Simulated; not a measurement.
# Fe4O4Cl4, PBE: a self-consistent calculation at fixed positions

Program: an electronic-structure code (development build), plane waves with its own PAW datasets. The cell is a known structure type with other elements put in, at an estimated volume. It was generated, and needn't be a real material.

## Input

Lengths are in Å, energies in eV and positions fractional. Keys for the starting density, mixing and convergence are left out.

```yaml
crystal:
  lattice:
    - [3.55762048, 0.0, 0.0]
    - [0.0, 7.11524096, 0.0]
    - [0.0, 0.0, 6.01322637]
  atoms:
    - { symbol: Fe, position: [0.0, 0.25, 0.18] }
    - { symbol: Fe, position: [0.0, 0.75, 0.18] }
    - { symbol: Fe, position: [0.5, 0.0, 0.82] }
    - { symbol: Fe, position: [0.5, 0.5, 0.82] }
    - { symbol: O, position: [0.0, 0.0, 0.0] }
    - { symbol: O, position: [0.0, 0.5, 0.0] }
    - { symbol: O, position: [0.5, 0.25, 0.0] }
    - { symbol: O, position: [0.5, 0.75, 0.0] }
    - { symbol: Cl, position: [0.0, 0.25, 0.64] }
    - { symbol: Cl, position: [0.0, 0.75, 0.64] }
    - { symbol: Cl, position: [0.5, 0.0, 0.36] }
    - { symbol: Cl, position: [0.5, 0.5, 0.36] }
kpoints:
  mp_grid: { grid: [5, 3, 3], shift: [0.0, 0.5, 0.0] }
magnetization:
  spin_polarized: true
scf:
  occupations: { method: gaussian, width: 0.1434 }
hamiltonian:
  pseudopotentials: { kind: paw }
  xc: pbe
basis:
  ecutwfc: 420
```

## Result

- Free energy: -24507.0194 eV per cell, -2042.2516 eV per atom (its zero depends on the PAW datasets)
- Energy extrapolated to zero smearing: -24507.0194 eV per cell
- Valence electrons: 116
- k-points at the start of the run: 23 (the crystal's symmetry wasn't imposed)
- Spin: collinear
- Total spin moment of the cell: about 0.0 μB

Electrons near each atom are the smooth valence density's integral over a sphere (radii in Å: Fe 1.40, O 0.95, Cl 1.28). The spheres may overlap, only waves up to 11 Å⁻¹ are summed, and the values aren't ionic charges. The spin moments are the program's own, from other spheres that don't overlap.

| Atom | Electrons | Spin moment, μB |
|---|---|---|
| Fe 1 | 15.27 | -3.56 |
| Fe 2 | 15.27 | 3.56 |
| Fe 3 | 15.27 | -3.56 |
| Fe 4 | 15.27 | 3.56 |
| O 5 | 5.63 | -0.21 |
| O 6 | 5.63 | 0.21 |
| O 7 | 5.63 | -0.21 |
| O 8 | 5.63 | 0.21 |
| Cl 9 | 6.24 | -0.04 |
| Cl 10 | 6.24 | 0.04 |
| Cl 11 | 6.24 | -0.04 |
| Cl 12 | 6.24 | 0.04 |

Long-wave Fourier components of the smooth valence density, as its integral over the cell times exp(-iG·r), in electrons:

| h k l | d, Å | Re | Im |
|---|---|---|---|
| 0 0 1 | 6.013 | 31.8 | 0.00 |
| 0 2 1 | 3.062 | 0.00 | 29.9 |
| 0 2 -1 | 3.062 | 0.00 | -29.8 |
| 1 0 1 | 3.062 | 0.00 | -29.9 |
| 1 0 -1 | 3.062 | 0.00 | 29.9 |
| 0 0 2 | 3.007 | -13.3 | 0.00 |
| 1 2 0 | 2.516 | -35.0 | 0.00 |
| 1 -2 0 | 2.516 | -35.0 | 0.00 |
| 1 2 1 | 2.321 | 3.75 | 0.00 |
| 1 2 -1 | 2.321 | 3.76 | 0.00 |
| 1 -2 1 | 2.321 | 3.76 | 0.00 |
| 1 -2 -1 | 2.321 | 3.75 | 0.00 |
| 0 2 2 | 2.296 | 0.00 | 37.5 |
| 0 2 -2 | 2.296 | 0.00 | -37.5 |

This state isn't known to be the ground state.
